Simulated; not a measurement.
# TlPr3, PBE: a self-consistent calculation at fixed positions

Program: an electronic-structure code (development build), plane waves with its own PAW datasets. The cell matches entry 1538090 of the Crystallography Open Database, at 1.032 times its volume per atom.

## Input

Lengths are in Å, energies in eV and positions fractional. Keys for the starting density, mixing and convergence are left out.

```yaml
crystal:
  lattice:
    - [5.0635567, 0.0, 0.0]
    - [0.0, 5.0635567, 0.0]
    - [0.0, 0.0, 5.0635567]
  atoms:
    - { symbol: Tl, position: [0.0, 0.0, 0.0], spin: 0.0 }
    - { symbol: Pr, position: [0.0, 0.5, 0.5], spin: 2.0 }
    - { symbol: Pr, position: [0.5, 0.0, 0.5], spin: 2.0 }
    - { symbol: Pr, position: [0.5, 0.5, 0.0], spin: 2.0 }
  symmetry: { detect: false, time_reversal: true }
kpoints:
  mp_grid: { grid: [4, 4, 4], shift: [0.5, 0.5, 0.5] }
magnetization:
  spin_polarized: true
scf:
  occupations: { method: fermi_dirac }
  lower_state_search: "off"
hamiltonian:
  pseudopotentials: { kind: paw }
  xc: pbe
basis:
  ecutwfc: 420
```

## Result

- Free energy: -32248.7348 eV per cell, -8062.1837 eV per atom (its zero depends on the PAW datasets)
- Energy extrapolated to zero smearing: -32248.4635 eV per cell
- Valence electrons: 52
- k-points at the start of the run: 32
- Spin: collinear
- Total spin moment of the cell: about 8.2 μB

Electrons near each atom are the smooth valence density's integral over a sphere (radii in Å: Tl 1.40, Pr 1.40). The spheres may overlap, only waves up to 11 Å⁻¹ are summed, and the values aren't ionic charges. The spin moments are the program's own, from other spheres that don't overlap.

| Atom | Electrons | Spin moment, μB |
|---|---|---|
| Tl 1 | 11.35 | -0.06 |
| Pr 2 | 10.48 | 2.52 |
| Pr 3 | 10.48 | 2.52 |
| Pr 4 | 10.48 | 2.52 |

Long-wave Fourier components of the smooth valence density, as its integral over the cell times exp(-iG·r), in electrons:

| h k l | d, Å | Re | Im |
|---|---|---|---|
| 0 0 1 | 5.064 | 0.91 | 0.00 |
| 0 1 0 | 5.064 | 0.91 | 0.00 |
| 1 0 0 | 5.064 | 0.91 | 0.00 |
| 0 1 1 | 3.580 | 1.32 | 0.00 |
| 0 1 -1 | 3.580 | 1.32 | 0.00 |
| 1 0 1 | 3.580 | 1.32 | 0.00 |
| 1 0 -1 | 3.580 | 1.32 | 0.00 |
| 1 1 0 | 3.580 | 1.32 | 0.00 |
| 1 -1 0 | 3.580 | 1.32 | 0.00 |
| 1 1 1 | 2.923 | 22.9 | 0.00 |
| 1 1 -1 | 2.923 | 22.9 | 0.00 |
| 1 -1 1 | 2.923 | 22.8 | 0.00 |
| 1 -1 -1 | 2.923 | 22.9 | 0.00 |
| 0 0 2 | 2.532 | 18.5 | 0.00 |

This state isn't known to be the ground state. An open f shell has many self-consistent states, and a run often ends in a higher one.
